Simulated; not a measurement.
# S2Ti, r2SCANh: a self-consistent calculation at fixed positions

Program: an electronic-structure code (development build), plane waves with its own PAW datasets. The cell is a known structure type with other elements put in, then strained and with its atoms displaced. It was generated, and needn't be a real material.

## Input

Lengths are in Å, energies in eV and positions fractional. Keys for the starting density, mixing and convergence are left out.

```yaml
crystal:
  lattice:
    - [3.450885, 0.002851, 0.058812]
    - [-1.722973, 2.925122, -0.046342]
    - [0.099424, -0.033059, 5.567491]
  atoms:
    - { symbol: S, position: [0.31578, 0.675265, 0.255063] }
    - { symbol: S, position: [0.682929, 0.320045, 0.756106] }
    - { symbol: Ti, position: [0.986432, 0.972211, 0.999991], spin: 1.0 }
kpoints:
  mp_grid: { grid: [4, 4, 2], shift: [0, 0, 0] }
magnetization:
  spin_polarized: true
scf:
  occupations: { method: fermi_dirac }
hamiltonian:
  pseudopotentials: { kind: paw }
  xc: r2scanh
basis:
  ecutwfc: 500
```

## Result

The hybrid ran on the mesh above. Its free energy and density were then corrected to a 6×6×3 mesh, by adding the change that an r2SCAN run showed between the two meshes.

- Free energy: -4319.6966 eV per cell, -1439.8989 eV per atom (its zero depends on the PAW datasets)
- Valence electrons: 24
- k-points at the start of the run: 20
- Spin: collinear, with every site's spin moment under 0.01 μB

Electrons near each atom are the smooth valence density's integral over a sphere (radii in Å: S 1.32, Ti 1.40). The spheres may overlap, only waves up to 11 Å⁻¹ are summed, and the values aren't ionic charges.

| Atom | Electrons |
|---|---|
| S 1 | 5.41 |
| S 2 | 5.46 |
| Ti 3 | 11.07 |

Long-wave Fourier components of the smooth valence density, as the integral over the cell of the density times exp(-iG·r), in electrons:

| h k l | d, Å | Re | Im |
|---|---|---|---|
| 0 0 1 | 5.565 | 10.0 | -0.01 |
| 1 0 0 | 2.974 | 4.97 | 0.61 |
| 1 -1 0 | 2.969 | 3.74 | -0.61 |
| 0 1 0 | 2.926 | 4.68 | 1.20 |
| 0 0 2 | 2.782 | 2.21 | 0.32 |
| 1 -1 1 | 2.660 | 9.55 | -0.72 |
| 1 0 1 | 2.650 | 2.59 | 0.68 |
| 0 1 -1 | 2.603 | 2.63 | 0.94 |
| 1 0 -1 | 2.597 | 9.88 | 0.68 |
| 1 -1 -1 | 2.581 | 3.19 | -0.65 |
| 0 1 1 | 2.578 | 9.60 | 1.00 |
| 1 -1 2 | 2.068 | 6.29 | -0.53 |
| 1 0 2 | 2.057 | 5.47 | 0.38 |
| 0 1 -2 | 2.028 | 5.37 | 0.92 |

This state isn't known to be the ground state. A hybrid can settle in a wrong state on a partly filled d or f shell, so these values are doubtful.
